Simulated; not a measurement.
# S4N4C4Ca2, a composed functional: a self-consistent calculation at fixed positions

Program: an electronic-structure code (development build), plane waves with its own PAW datasets. The cell is a known structure type with other elements put in, at an estimated volume, with no exact symmetry. It was generated, and needn't be a real material.

## Input

Lengths are in Å, energies in eV and positions fractional. Keys for the starting density, mixing and convergence are left out.

```yaml
crystal:
  lattice:
    - [4.88529071, 3.30231088, 0.00723147]
    - [4.813693, -3.19512585, 0.00217778]
    - [0.10590895, -0.00493651, -7.87009519]
  atoms:
    - { symbol: S, position: [0.74126, 0.853727, 0.325375] }
    - { symbol: S, position: [0.149634, 0.26155, 0.177622] }
    - { symbol: S, position: [0.262623, 0.146491, 0.666762] }
    - { symbol: S, position: [0.852219, 0.742367, 0.823265] }
    - { symbol: "N", position: [0.766534, 0.351452, 0.551807] }
    - { symbol: "N", position: [0.664351, 0.2336, 0.948067] }
    - { symbol: "N", position: [0.232705, 0.659317, 0.447772] }
    - { symbol: "N", position: [0.342818, 0.765422, 0.051646] }
    - { symbol: C, position: [0.9688, 0.258879, 0.608096] }
    - { symbol: C, position: [0.745072, 0.022801, 0.894803] }
    - { symbol: C, position: [0.020233, 0.75367, 0.39592] }
    - { symbol: C, position: [0.250233, 0.981768, 0.103536] }
    - { symbol: Ca, position: [0.592459, 0.414665, 0.254487] }
    - { symbol: Ca, position: [0.411313, 0.599472, 0.749223] }
kpoints:
  mp_grid: { grid: [4, 4, 3], shift: [0.5, 0.5, 0.5] }
magnetization:
  spin_polarized: false
scf:
  occupations: { method: fermi_dirac }
  lower_state_search: "off"
hamiltonian:
  pseudopotentials: { kind: paw }
  xc: { exchange: r2scan, correlation: pbe }
basis:
  ecutwfc: 500
```

## Result

- Free energy: -9819.9530 eV per cell, -701.4252 eV per atom (its zero depends on the PAW datasets)
- Energy extrapolated to zero smearing: -9819.9530 eV per cell
- Valence electrons: 80
- k-points at the start of the run: 24
- Spin: not polarised

Electrons near each atom are the smooth valence density's integral over a sphere (radii in Å: S 1.32, N 1.02, C 1.06, Ca 1.40). The spheres may overlap, only waves up to 11 Å⁻¹ are summed, and the values aren't ionic charges.

| Atom | Electrons |
|---|---|
| S 1 | 5.71 |
| S 2 | 5.73 |
| S 3 | 5.62 |
| S 4 | 5.75 |
| N 5 | 5.33 |
| N 6 | 5.30 |
| N 7 | 5.24 |
| N 8 | 5.25 |
| C 9 | 4.70 |
| C 10 | 4.76 |
| C 11 | 4.63 |
| C 12 | 4.66 |
| Ca 13 | 8.29 |
| Ca 14 | 8.29 |

Long-wave Fourier components of the smooth valence density, as the integral over the cell of the density times exp(-iG·r), in electrons:

| h k l | d, Å | Re | Im |
|---|---|---|---|
| 0 0 1 | 7.870 | -0.59 | -0.03 |
| 1 0 0 | 5.453 | -5.86 | 0.43 |
| 0 1 0 | 5.343 | -5.88 | 0.69 |
| 1 1 0 | 4.848 | 15.4 | -0.96 |
| 1 0 1 | 4.494 | -7.31 | -0.10 |
| 1 0 -1 | 4.470 | -6.95 | 0.16 |
| 0 1 1 | 4.437 | 7.16 | 0.18 |
| 0 1 -1 | 4.404 | 8.06 | -0.21 |
| 1 1 1 | 4.151 | 0.37 | 0.20 |
| 1 1 -1 | 4.105 | -0.15 | 0.09 |
| 0 0 2 | 3.935 | -6.13 | 0.18 |
| 1 -1 0 | 3.248 | -0.31 | -0.03 |
| 1 0 2 | 3.200 | -5.32 | -0.39 |
| 1 0 -2 | 3.182 | 18.2 | -0.14 |

This state isn't known to be the ground state.
